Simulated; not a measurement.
# Rb2Cl6V2, PBE: a self-consistent calculation at fixed positions

Program: an electronic-structure code (development build), plane waves with its own PAW datasets. The cell is disordered. It was generated, and needn't be a real material.

## Input

Lengths are in Å, energies in eV and positions fractional. Keys for the starting density, mixing and convergence are left out.

```yaml
crystal:
  lattice:
    - [6.872899, 2.074991, 0.435874]
    - [-0.52965, 6.120018, 0.18766]
    - [0.494024, -0.631978, 6.853595]
  atoms:
    - { symbol: Rb, position: [0.146482, 0.811914, 0.83392] }
    - { symbol: Rb, position: [0.157807, 0.426671, 0.315404] }
    - { symbol: Cl, position: [0.713439, 0.718131, 0.782034] }
    - { symbol: Cl, position: [0.932449, 0.351858, 0.845866] }
    - { symbol: Cl, position: [0.612723, 0.042885, 0.575682] }
    - { symbol: Cl, position: [0.97128, 0.972416, 0.321544] }
    - { symbol: Cl, position: [0.338459, 0.262245, 0.848389] }
    - { symbol: Cl, position: [0.52359, 0.518036, 0.014411] }
    - { symbol: V, position: [0.644299, 0.061265, 0.104532] }
    - { symbol: V, position: [0.617572, 0.564639, 0.409088] }
kpoints:
  mp_grid: { grid: [3, 3, 3], shift: [0.0, 0.0, 0.5] }
magnetization:
  spin_polarized: false
scf:
  occupations: { method: fermi_dirac }
  lower_state_search: "off"
hamiltonian:
  pseudopotentials: { kind: paw }
  xc: pbe
basis:
  ecutwfc: 420
```

## Result

- Free energy: -18834.9818 eV per cell, -1883.4982 eV per atom (its zero depends on the PAW datasets)
- Energy extrapolated to zero smearing: -18834.6046 eV per cell
- Valence electrons: 86
- k-points at the start of the run: 14
- Spin: not polarised

Electrons near each atom are the smooth valence density's integral over a sphere (radii in Å: Rb 1.40, Cl 1.28, V 1.40). The spheres may overlap, only waves up to 11 Å⁻¹ are summed, and the values aren't ionic charges.

| Atom | Electrons |
|---|---|
| Rb 1 | 7.45 |
| Rb 2 | 7.45 |
| Cl 3 | 6.18 |
| Cl 4 | 6.16 |
| Cl 5 | 6.10 |
| Cl 6 | 6.16 |
| Cl 7 | 6.18 |
| Cl 8 | 6.16 |
| V 9 | 11.38 |
| V 10 | 11.42 |

Long-wave Fourier components of the smooth valence density, as its integral over the cell times exp(-iG·r), in electrons:

| h k l | d, Å | Re | Im |
|---|---|---|---|
| 1 0 0 | 6.987 | -10.7 | 14.1 |
| 0 0 1 | 6.836 | 6.52 | -0.85 |
| 0 1 0 | 5.988 | -2.96 | -1.37 |
| 1 0 1 | 5.205 | 3.46 | -0.47 |
| 1 1 0 | 5.124 | -1.04 | 6.17 |
| 0 1 -1 | 4.721 | 7.80 | -6.14 |
| 1 0 -1 | 4.620 | -5.52 | -5.68 |
| 0 1 1 | 4.315 | 1.49 | -4.91 |
| 1 -1 0 | 4.129 | 7.59 | 4.69 |
| 1 1 1 | 4.119 | 6.02 | 1.76 |
| 1 1 -1 | 4.081 | -4.95 | 13.1 |
| 1 -1 1 | 3.762 | 0.86 | -3.55 |
| 2 0 0 | 3.494 | 1.33 | -25.8 |
| 0 0 2 | 3.418 | -2.58 | 15.8 |

This state isn't known to be the ground state.
